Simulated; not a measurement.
# Fe2S2, a composed functional: a self-consistent calculation at fixed positions

Program: an electronic-structure code (development build), plane waves with its own PAW datasets. The cell is a known structure type with other elements put in, at an estimated volume. It was generated, and needn't be a real material.

## Input

Lengths are in Å, energies in eV and positions fractional. Keys for the starting density, mixing and convergence are left out.

```yaml
crystal:
  lattice:
    - [1.678996, 2.908103, 0.0]
    - [-1.678996, 2.908103, 0.0]
    - [0.0, 0.0, 5.868703]
  atoms:
    - { symbol: Fe, position: [0.0, 0.0, 0.0], spin: 4.0 }
    - { symbol: Fe, position: [0.0, 0.0, 0.5], spin: -4.0 }
    - { symbol: S, position: [0.33333, 0.33334, 0.25], spin: 0.0 }
    - { symbol: S, position: [0.66666, 0.66667, 0.75], spin: 0.0 }
kpoints:
  mp_grid: { grid: [6, 6, 3], shift: [0.0, 0.0, 0.5] }
magnetization:
  spin_polarized: true
scf:
  occupations: { method: fermi_dirac }
hamiltonian:
  pseudopotentials: { kind: paw }
  xc: { exchange: r2scan, correlation: pbe }
basis:
  ecutwfc: 500
```

## Result

- Free energy: -10784.6331 eV per cell, -2696.1583 eV per atom (its zero depends on the PAW datasets)
- Energy extrapolated to zero smearing: -10784.5911 eV per cell
- Valence electrons: 44
- k-points at the start of the run: 56 (the crystal's symmetry wasn't imposed)
- Spin: collinear
- Total spin moment of the cell: about 0.0 μB

Electrons near each atom are the smooth valence density's integral over a sphere (radii in Å: Fe 1.40, S 1.32). The spheres may overlap, only waves up to 11 Å⁻¹ are summed, and the values aren't ionic charges. The spin moments are the program's own, from other spheres that don't overlap.

| Atom | Electrons | Spin moment, μB |
|---|---|---|
| Fe 1 | 15.50 | 3.24 |
| Fe 2 | 15.50 | -3.24 |
| S 3 | 5.66 | 0.00 |
| S 4 | 5.66 | 0.00 |

Long-wave Fourier components of the smooth valence density, as its integral over the cell times exp(-iG·r), in electrons:

| h k l | d, Å | Re | Im |
|---|---|---|---|
| 0 0 2 | 2.934 | 17.3 | 0.00 |
| 0 1 0 | 2.908 | 19.8 | 0.00 |
| 1 0 0 | 2.908 | 19.8 | 0.00 |
| 1 1 0 | 2.908 | 19.8 | 0.00 |
| 0 1 1 | 2.606 | -3.48 | 0.00 |
| 0 1 -1 | 2.606 | 3.48 | 0.00 |
| 1 0 1 | 2.606 | -3.41 | 0.00 |
| 1 0 -1 | 2.606 | 3.41 | 0.00 |
| 1 1 1 | 2.606 | 3.48 | 0.00 |
| 1 1 -1 | 2.606 | -3.48 | 0.00 |
| 0 1 2 | 2.066 | 18.3 | 0.00 |
| 0 1 -2 | 2.066 | 18.3 | 0.00 |
| 1 0 2 | 2.066 | 18.3 | 0.00 |
| 1 0 -2 | 2.066 | 18.3 | 0.00 |

This state isn't known to be the ground state.
